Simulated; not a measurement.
# SnH2, r2SCAN: a self-consistent calculation at fixed positions

Program: an electronic-structure code (development build), plane waves with its own PAW datasets. The system is an isolated atom, molecule or cluster in a periodic box.

## Input

Lengths are in Å, energies in eV and positions fractional. Keys for the starting density, mixing and convergence are left out.

```yaml
crystal:
  lattice:
    - [12.082451, 0.0, 0.0]
    - [0.0, 11.396764, 0.0]
    - [0.0, 0.0, 10.521642]
  atoms:
    - { symbol: Sn, position: [0.547397567, 0.546073153, 0.460200751], spin: 2.0 }
    - { symbol: H, position: [0.581129027, 0.420556602, 0.539799249], spin: 0.0 }
    - { symbol: H, position: [0.418870973, 0.579443398, 0.488977749], spin: 0.0 }
kpoints:
  mp_grid: { grid: [1, 1, 1], shift: [0.0, 0.0, 0.0] }
magnetization:
  spin_polarized: true
scf:
  occupations: { method: fermi_dirac }
hamiltonian:
  pseudopotentials: { kind: paw }
  xc: r2scan
basis:
  ecutwfc: 500
```

## Result

- Free energy: -6067.7430 eV per cell, -2022.5810 eV per atom (its zero depends on the PAW datasets)
- Energy extrapolated to zero smearing: -6067.7428 eV per cell
- Valence electrons: 16
- k-points at the start of the run: 1
- Spin: collinear, with every site's spin moment under 0.01 μB

Electrons near each atom are the smooth valence density's integral over a sphere (radii in Å: Sn 1.40, H 0.66). The spheres may overlap, only waves up to 11 Å⁻¹ are summed, and the values aren't ionic charges.

| Atom | Electrons |
|---|---|
| Sn 1 | 12.35 |
| H 2 | 0.68 |
| H 3 | 0.72 |

Long-wave Fourier components of the smooth valence density, as its integral over the cell times exp(-iG·r), in electrons:

| h k l | d, Å | Re | Im |
|---|---|---|---|
| 1 0 0 | 12.082 | -14.5 | 3.96 |
| 0 1 0 | 11.397 | -14.5 | 3.82 |
| 0 0 1 | 10.522 | -14.8 | -3.12 |
| 1 1 0 | 8.290 | 12.5 | -7.09 |
| 1 -1 0 | 8.290 | 13.7 | -0.13 |
| 1 0 1 | 7.935 | 14.3 | -0.75 |
| 1 0 -1 | 7.935 | 12.5 | -6.45 |
| 0 1 1 | 7.731 | 14.6 | -0.66 |
| 0 1 -1 | 7.731 | 12.2 | -6.35 |
| 1 1 1 | 6.512 | -13.5 | 4.26 |
| 1 1 -1 | 6.512 | -9.74 | 8.74 |
| 1 -1 1 | 6.512 | -12.4 | -2.87 |
| 1 -1 -1 | 6.512 | -13.0 | 3.05 |
| 2 0 0 | 6.041 | 10.6 | -6.70 |

This state isn't known to be the ground state.
